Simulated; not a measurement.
# RbHgN3O5, revPBE: a self-consistent calculation at fixed positions

Program: an electronic-structure code (development build), plane waves with its own PAW datasets. The cell is a crystal's, with a point defect. It was generated, and needn't be a real material.

## Input

Lengths are in Å, energies in eV and positions fractional. Keys for the starting density, mixing and convergence are left out.

```yaml
crystal:
  lattice:
    - [5.446539, 0.081949, -0.035622]
    - [0.081949, 5.229288, -0.09665]
    - [-0.035622, -0.09665, 5.350073]
  atoms:
    - { symbol: Rb, position: [0.008874, 0.993949, 0.00158] }
    - { symbol: Hg, position: [0.504592, 0.506961, 0.502983] }
    - { symbol: "N", position: [0.979122, 0.504784, 0.492568] }
    - { symbol: "N", position: [0.503307, 0.995516, 0.495858] }
    - { symbol: "N", position: [0.508678, 0.494863, 0.000458] }
    - { symbol: O, position: [0.997725, 0.23883, 0.504831] }
    - { symbol: O, position: [0.988541, 0.764551, 0.495841] }
    - { symbol: O, position: [0.495742, 0.998856, 0.766592] }
    - { symbol: O, position: [0.249944, 0.50185, 0.000516] }
    - { symbol: O, position: [0.75342, 0.512716, 0.003309] }
kpoints:
  mp_grid: { grid: [4, 4, 4], shift: [0.0, 0.5, 0.0] }
magnetization:
  spin_polarized: false
scf:
  occupations: { method: fermi_dirac }
  lower_state_search: "off"
hamiltonian:
  pseudopotentials: { kind: paw }
  xc: revpbe
basis:
  ecutwfc: 420
```

## Result

- Free energy: -21076.3529 eV per cell, -2107.6353 eV per atom (its zero depends on the PAW datasets)
- Energy extrapolated to zero smearing: -21076.1406 eV per cell
- Valence electrons: 74
- k-points at the start of the run: 32
- Spin: not polarised

Electrons near each atom are the smooth valence density's integral over a sphere (radii in Å: Rb 1.40, Hg 1.40, N 1.02, O 0.95). The spheres may overlap, only waves up to 11 Å⁻¹ are summed, and the values aren't ionic charges.

| Atom | Electrons |
|---|---|
| Rb 1 | 7.48 |
| Hg 2 | 18.47 |
| N 3 | 5.19 |
| N 4 | 4.59 |
| N 5 | 5.21 |
| O 6 | 5.57 |
| O 7 | 5.63 |
| O 8 | 5.56 |
| O 9 | 5.57 |
| O 10 | 5.67 |

Long-wave Fourier components of the smooth valence density, as its integral over the cell times exp(-iG·r), in electrons:

| h k l | d, Å | Re | Im |
|---|---|---|---|
| 1 0 0 | 5.444 | -9.17 | 1.30 |
| 0 0 1 | 5.347 | -14.0 | 5.21 |
| 0 1 0 | 5.225 | -18.7 | 1.57 |
| 1 0 -1 | 3.839 | 6.26 | 3.70 |
| 1 1 0 | 3.828 | 11.5 | -1.75 |
| 0 1 -1 | 3.807 | 6.02 | -5.11 |
| 1 0 1 | 3.792 | 6.69 | -6.80 |
| 1 -1 0 | 3.714 | 12.5 | -1.09 |
| 0 1 1 | 3.671 | 6.29 | 4.39 |
| 1 1 -1 | 3.166 | -0.50 | 5.21 |
| 1 -1 1 | 3.075 | -0.51 | -4.49 |
| 1 1 1 | 3.062 | 0.06 | -2.66 |
| 1 -1 -1 | 3.026 | 0.00 | 3.33 |
| 2 0 0 | 2.722 | 27.3 | 0.36 |

This state isn't known to be the ground state.
